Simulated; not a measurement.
# Pd4La4Pb2, a composed functional: a self-consistent calculation at fixed positions

Program: an electronic-structure code (development build), plane waves with its own PAW datasets. The cell is a slab in vacuum. It was generated, and needn't be a real material.

## Input

Lengths are in Å, energies in eV and positions fractional. Keys for the starting density, mixing and convergence are left out.

```yaml
crystal:
  lattice:
    - [3.7193, 0.0, 0.0]
    - [0.058439, 7.695872, 0.0]
    - [0.0, 0.0, 18.734668]
  atoms:
    - { symbol: Pd, position: [0.019119, 0.372223, 0.185449] }
    - { symbol: Pd, position: [0.063553, 0.130527, 0.391905] }
    - { symbol: Pd, position: [0.025156, 0.632558, 0.287285] }
    - { symbol: Pd, position: [0.018428, 0.871852, 0.078713] }
    - { symbol: La, position: [0.52562, 0.171573, 0.096815] }
    - { symbol: La, position: [0.53943, 0.322749, 0.310277] }
    - { symbol: La, position: [0.547432, 0.822512, 0.369745] }
    - { symbol: La, position: [0.532518, 0.678686, 0.157662] }
    - { symbol: Pb, position: [0.022821, 0.003534, 0.233208] }
    - { symbol: Pb, position: [0.993088, 0.502302, 0.029852] }
kpoints:
  mp_grid: { grid: [5, 3, 1], shift: [0.5, 0.0, 0.0] }
magnetization:
  spin_polarized: false
scf:
  occupations: { method: methfessel_paxton, width: 0.0181 }
  lower_state_search: "off"
hamiltonian:
  pseudopotentials: { kind: paw }
  xc:
    exchange: { pbe: { weight: 1.0, kappa: 0.848, mu: 0.1385 } }
    correlation: pbe
basis:
  ecutwfc: 420
```

## Result

- Free energy: -75845.0041 eV per cell, -7584.5004 eV per atom (its zero depends on the PAW datasets)
- Energy extrapolated to zero smearing: -75845.0036 eV per cell
- Valence electrons: 144
- k-points at the start of the run: 8
- Spin: not polarised

Electrons near each atom are the smooth valence density's integral over a sphere (radii in Å: Pd 1.40, La 1.40, Pb 1.40). The spheres may overlap, only waves up to 11 Å⁻¹ are summed, and the values aren't ionic charges.

| Atom | Electrons |
|---|---|
| Pd 1 | 17.41 |
| Pd 2 | 17.27 |
| Pd 3 | 17.42 |
| Pd 4 | 17.33 |
| La 5 | 8.29 |
| La 6 | 8.33 |
| La 7 | 8.30 |
| La 8 | 8.36 |
| Pb 9 | 12.14 |
| Pb 10 | 12.05 |

Long-wave Fourier components of the smooth valence density, as its integral over the cell times exp(-iG·r), in electrons:

| h k l | d, Å | Re | Im |
|---|---|---|---|
| 0 0 1 | 18.735 | 23.1 | -102 |
| 0 0 2 | 9.367 | -23.1 | -11.4 |
| 0 1 0 | 7.696 | 0.42 | 0.14 |
| 0 1 1 | 7.119 | -12.0 | 8.79 |
| 0 1 -1 | 7.119 | -10.9 | 7.69 |
| 0 0 3 | 6.245 | 14.1 | -18.9 |
| 0 1 2 | 5.946 | 13.6 | 8.17 |
| 0 1 -2 | 5.946 | 3.31 | -6.31 |
| 0 1 3 | 4.849 | -3.63 | -13.0 |
| 0 1 -3 | 4.849 | -0.08 | 29.4 |
| 0 0 4 | 4.684 | -10.9 | -15.0 |
| 0 1 4 | 4.001 | 1.00 | 8.50 |
| 0 1 -4 | 4.001 | -39.4 | 4.50 |
| 0 2 0 | 3.848 | 1.74 | -0.71 |

This state isn't known to be the ground state.
